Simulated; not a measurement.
# Pb3, r2SCAN: a self-consistent calculation at fixed positions

Program: an electronic-structure code (development build), plane waves with its own PAW datasets. The cell is a crystal's, with a point defect. It was generated, and needn't be a real material.

## Input

Lengths are in Å, energies in eV and positions fractional. Keys for the starting density, mixing and convergence are left out.

```yaml
crystal:
  lattice:
    - [4.971582, -0.048664, 0.029437]
    - [-0.048664, 4.990771, -0.029649]
    - [0.029437, -0.029649, 4.970033]
  atoms:
    - { symbol: Pb, position: [0.008383, 0.494322, 0.480453] }
    - { symbol: Pb, position: [0.509615, 0.010312, 0.490308] }
    - { symbol: Pb, position: [0.495897, 0.486384, 0.002158] }
kpoints:
  mp_grid: { grid: [4, 4, 4], shift: [0.5, 0.5, 0.5] }
magnetization:
  spin_polarized: false
scf:
  occupations: { method: fermi_dirac, width: 0.0271 }
  lower_state_search: "off"
hamiltonian:
  pseudopotentials: { kind: paw }
  xc: r2scan
basis:
  ecutwfc: 500
```

## Result

- Free energy: -35761.7052 eV per cell, -11920.5684 eV per atom (its zero depends on the PAW datasets)
- Energy extrapolated to zero smearing: -35761.7011 eV per cell
- Valence electrons: 42
- k-points at the start of the run: 32
- Spin: not polarised

Electrons near each atom are the smooth valence density's integral over a sphere (radii in Å: Pb 1.40). The spheres may overlap, only waves up to 11 Å⁻¹ are summed, and the values aren't ionic charges.

| Atom | Electrons |
|---|---|
| Pb 1 | 11.91 |
| Pb 2 | 11.91 |
| Pb 3 | 11.91 |

Long-wave Fourier components of the smooth valence density, as its integral over the cell times exp(-iG·r), in electrons:

| h k l | d, Å | Re | Im |
|---|---|---|---|
| 0 1 0 | 4.990 | -10.7 | -2.01 |
| 1 0 0 | 4.971 | -10.7 | -0.20 |
| 0 0 1 | 4.970 | -10.6 | -2.12 |
| 1 -1 0 | 3.556 | -8.68 | 0.21 |
| 0 1 -1 | 3.542 | -8.59 | -0.53 |
| 1 0 1 | 3.535 | -8.64 | -0.71 |
| 0 1 1 | 3.501 | -8.65 | 0.78 |
| 1 0 -1 | 3.494 | -8.48 | 0.12 |
| 1 1 0 | 3.488 | -8.52 | 2.17 |
| 1 -1 1 | 2.915 | 21.7 | 0.19 |
| 1 -1 -1 | 2.869 | 21.2 | -2.22 |
| 1 1 -1 | 2.855 | 21.0 | -1.41 |
| 1 1 1 | 2.855 | 21.1 | 0.97 |
| 0 2 0 | 2.495 | 17.8 | 0.68 |

This state isn't known to be the ground state.
